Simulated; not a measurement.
# Ce2Ir6Si4, PBE +U: a self-consistent calculation at fixed positions

Program: an electronic-structure code (development build), plane waves with its own PAW datasets. The cell is a crystal's, with a point defect. It was generated, and needn't be a real material.

## Input

Lengths are in Å, energies in eV and positions fractional. Keys for the starting density, mixing and convergence are left out.

```yaml
crystal:
  lattice:
    - [-0.12647, -0.017668, 5.58785]
    - [3.330448, -4.918442, 2.728187]
    - [3.606466, 5.028773, -2.890373]
  atoms:
    - { symbol: Ce, position: [0.984759, 0.733564, 0.257893] }
    - { symbol: Ce, position: [0.064729, 0.253682, 0.764854] }
    - { symbol: Ir, position: [0.999914, 0.280622, 0.263981] }
    - { symbol: Ir, position: [0.529894, 0.216625, 0.236285] }
    - { symbol: Si, position: [0.009435, 0.697839, 0.714874] }
    - { symbol: Ir, position: [0.508809, 0.770518, 0.793285] }
    - { symbol: Ir, position: [0.531862, 0.985202, 0.486898] }
    - { symbol: Ir, position: [0.486298, 0.507453, 0.997536] }
    - { symbol: Si, position: [0.255301, 0.965614, 0.106328] }
    - { symbol: Ir, position: [0.677028, 0.587567, 0.453135] }
    - { symbol: Si, position: [0.745172, 0.093272, 0.926694] }
    - { symbol: Si, position: [0.392494, 0.399644, 0.566193] }
kpoints:
  mp_grid: { grid: [4, 3, 3], shift: [0.5, 0.0, 0.5] }
magnetization:
  spin_polarized: false
scf:
  occupations: { method: fermi_dirac, width: 0.0817 }
hamiltonian:
  pseudopotentials: { kind: paw }
  xc: pbe
  hubbard:
    projectors: all-electron-ortho-atomic
    sites:
      - { species: Ce, l: f, u_eff: 6.82 }
      - { species: Ir, l: d, u_eff: 3.61 }
basis:
  ecutwfc: 420
```

## Result

- Free energy: -87287.4183 eV per cell, -7273.9515 eV per atom (its zero depends on the PAW datasets)
- Energy extrapolated to zero smearing: -87287.2962 eV per cell
- Valence electrons: 142
- k-points at the start of the run: 18
- Spin: not polarised

Electrons near each atom are the smooth valence density's integral over a sphere (radii in Å: Ce 1.40, Ir 1.40, Si 1.40). The spheres may overlap, only waves up to 11 Å⁻¹ are summed, and the values aren't ionic charges.

| Atom | Electrons |
|---|---|
| Ce 1 | 9.29 |
| Ce 2 | 9.31 |
| Ir 3 | 16.89 |
| Ir 4 | 16.49 |
| Si 5 | 4.32 |
| Ir 6 | 16.30 |
| Ir 7 | 16.52 |
| Ir 8 | 16.27 |
| Si 9 | 4.62 |
| Ir 10 | 17.07 |
| Si 11 | 4.20 |
| Si 12 | 4.28 |

Eigenvalues of the Hubbard occupation matrices (for one spin):

- Ce 1 4f: 0.01 0.01 0.01 0.01 0.01 0.01 0.39
- Ce 2 4f: 0.01 0.01 0.01 0.01 0.01 0.01 0.39
- Ir 3 5d: 0.77 0.78 0.82 0.86 0.89
- Ir 4 5d: 0.74 0.76 0.81 0.88 0.90
- Ir 6 5d: 0.76 0.78 0.82 0.88 0.88
- Ir 7 5d: 0.73 0.77 0.84 0.86 0.89
- Ir 8 5d: 0.73 0.79 0.83 0.87 0.88
- Ir 10 5d: 0.72 0.76 0.82 0.86 0.90

Long-wave Fourier components of the smooth valence density, as the integral over the cell of the density times exp(-iG·r), in electrons:

| h k l | d, Å | Re | Im |
|---|---|---|---|
| 0 0 1 | 5.765 | -8.07 | -16.9 |
| 0 1 0 | 5.601 | -9.51 | -4.42 |
| 0 1 -1 | 4.963 | 13.3 | -6.97 |
| 1 1 -1 | 4.877 | 10.2 | 6.72 |
| 1 0 0 | 4.856 | -31.2 | 13.2 |
| 1 0 -1 | 4.448 | -6.62 | -3.97 |
| 1 1 0 | 4.253 | -9.25 | -19.1 |
| 0 1 1 | 3.465 | -29.5 | -2.05 |
| 1 1 -2 | 3.353 | -7.15 | 4.92 |
| 1 -1 0 | 3.274 | 4.15 | 8.54 |
| 1 0 1 | 3.254 | 6.26 | -19.4 |
| 1 2 -1 | 3.206 | -9.22 | -16.1 |
| 0 1 -2 | 3.022 | -0.40 | 18.0 |
| 0 2 -1 | 2.951 | -0.53 | -1.26 |

This state isn't known to be the ground state. Spin polarisation was switched off, and a magnetic state may lie much lower.
